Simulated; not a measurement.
# TiP, PBE +U: a self-consistent calculation at fixed positions

Program: an electronic-structure code (development build), plane waves with its own PAW datasets. The cell is a known structure type with other elements put in, at an estimated volume. It was generated, and needn't be a real material.

## Input

Lengths are in Å, energies in eV and positions fractional. Keys for the starting density, mixing and convergence are left out.

```yaml
crystal:
  lattice:
    - [0.0, 2.52134095, 2.52134095]
    - [2.52134095, 0.0, 2.52134095]
    - [2.52134095, 2.52134095, 0.0]
  atoms:
    - { symbol: Ti, position: [0.0, 0.0, 0.0], spin: 1.0 }
    - { symbol: P, position: [0.5, 0.5, 0.5] }
kpoints:
  mp_grid: { grid: [6, 6, 6], shift: [0.0, 0.0, 0.0] }
magnetization:
  spin_polarized: true
scf:
  occupations: { method: fermi_dirac, width: 0.0181 }
hamiltonian:
  pseudopotentials: { kind: paw }
  xc: pbe
  hubbard:
    projectors: all-electron-ortho-atomic
    sites: [{ species: Ti, l: d, u_eff: 1.51 }]
basis:
  ecutwfc: 420
```

## Result

- Free energy: -3256.0104 eV per cell, -1628.0052 eV per atom (its zero depends on the PAW datasets)
- Energy extrapolated to zero smearing: -3256.0098 eV per cell
- Valence electrons: 17
- k-points at the start of the run: 16
- Spin: collinear
- Total spin moment of the cell: about 0.2 μB

Electrons near each atom are the smooth valence density's integral over a sphere (radii in Å: Ti 1.40, P 1.39). The spheres may overlap, only waves up to 11 Å⁻¹ are summed, and the values aren't ionic charges. The spin moments are the program's own, from other spheres that don't overlap.

| Atom | Electrons | Spin moment, μB |
|---|---|---|
| Ti 1 | 10.98 | 0.14 |
| P 2 | 4.83 | 0.00 |

Eigenvalues of the Hubbard occupation matrices (spin up; spin down):

- Ti 1 3d: 0.29 0.29 0.29 0.35 0.35; 0.23 0.23 0.23 0.35 0.35

Long-wave Fourier components of the smooth valence density, as the integral over the cell of the density times exp(-iG·r), in electrons:

| h k l | d, Å | Re | Im |
|---|---|---|---|
| 0 0 1 | 2.911 | 5.37 | 0.00 |
| 0 1 0 | 2.911 | 5.37 | 0.00 |
| 1 0 0 | 2.911 | 5.37 | 0.00 |
| 1 1 1 | 2.911 | 5.37 | 0.00 |
| 0 1 1 | 2.521 | 7.32 | 0.00 |
| 1 0 1 | 2.521 | 7.32 | 0.00 |
| 1 1 0 | 2.521 | 7.32 | 0.00 |
| 0 1 -1 | 1.783 | 4.13 | 0.00 |
| 1 0 -1 | 1.783 | 4.13 | 0.00 |
| 1 1 2 | 1.783 | 4.13 | 0.00 |
| 1 2 1 | 1.783 | 4.13 | 0.00 |
| 1 -1 0 | 1.783 | 4.13 | 0.00 |
| 2 1 1 | 1.783 | 4.13 | 0.00 |
| 0 1 2 | 1.520 | 3.31 | 0.00 |

This state isn't known to be the ground state.
